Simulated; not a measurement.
# SmIn3Pb, r2SCAN: a self-consistent calculation at fixed positions

Program: an electronic-structure code (development build), plane waves with its own PAW datasets. The cell is a crystal's, with a point defect. It was generated, and needn't be a real material.

## Input

Lengths are in Å, energies in eV and positions fractional. Keys for the starting density, mixing and convergence are left out.

```yaml
crystal:
  lattice:
    - [5.026136, 0.042854, -0.034772]
    - [0.042854, 5.211245, -0.014773]
    - [-0.034772, -0.014773, 4.951593]
  atoms:
    - { symbol: Sm, position: [0.999055, 0.006239, 0.997636] }
    - { symbol: In, position: [0.992474, 0.49237, 0.506188] }
    - { symbol: In, position: [0.503519, 0.005183, 0.488228] }
    - { symbol: In, position: [0.490889, 0.503152, 0.002551] }
    - { symbol: Pb, position: [0.535749, 0.579803, 0.556594] }
kpoints:
  mp_grid: { grid: [4, 4, 4], shift: [0.0, 0.5, 0.0] }
magnetization:
  spin_polarized: false
scf:
  occupations: { method: methfessel_paxton, width: 0.0103 }
hamiltonian:
  pseudopotentials: { kind: paw }
  xc: r2scan
basis:
  ecutwfc: 500
```

## Result

- Free energy: -37002.7131 eV per cell, -7400.5426 eV per atom (its zero depends on the PAW datasets)
- Energy extrapolated to zero smearing: -37002.7131 eV per cell
- Valence electrons: 69
- k-points at the start of the run: 32
- Spin: not polarised

Electrons near each atom are the smooth valence density's integral over a sphere (radii in Å: Sm 1.40, In 1.40, Pb 1.40). The spheres may overlap, only waves up to 11 Å⁻¹ are summed, and the values aren't ionic charges.

| Atom | Electrons |
|---|---|
| Sm 1 | 13.66 |
| In 2 | 11.74 |
| In 3 | 11.84 |
| In 4 | 11.82 |
| Pb 5 | 12.95 |

Long-wave Fourier components of the smooth valence density, as its integral over the cell times exp(-iG·r), in electrons:

| h k l | d, Å | Re | Im |
|---|---|---|---|
| 0 1 0 | 5.211 | -7.63 | 4.10 |
| 1 0 0 | 5.025 | -8.66 | 2.59 |
| 0 0 1 | 4.951 | -8.20 | 3.37 |
| 1 1 0 | 3.648 | 8.07 | -6.30 |
| 0 1 -1 | 3.599 | 10.1 | -0.12 |
| 1 -1 0 | 3.587 | 9.78 | 3.47 |
| 0 1 1 | 3.579 | 7.08 | -6.88 |
| 1 0 -1 | 3.552 | 10.0 | -1.15 |
| 1 0 1 | 3.503 | 8.50 | -4.55 |
| 1 1 -1 | 2.957 | 23.8 | 2.74 |
| 1 1 1 | 2.917 | 27.1 | 7.09 |
| 1 -1 -1 | 2.913 | 24.5 | -3.62 |
| 1 -1 1 | 2.897 | 23.0 | 1.86 |
| 0 2 0 | 2.605 | 30.6 | -6.06 |

This state isn't known to be the ground state.
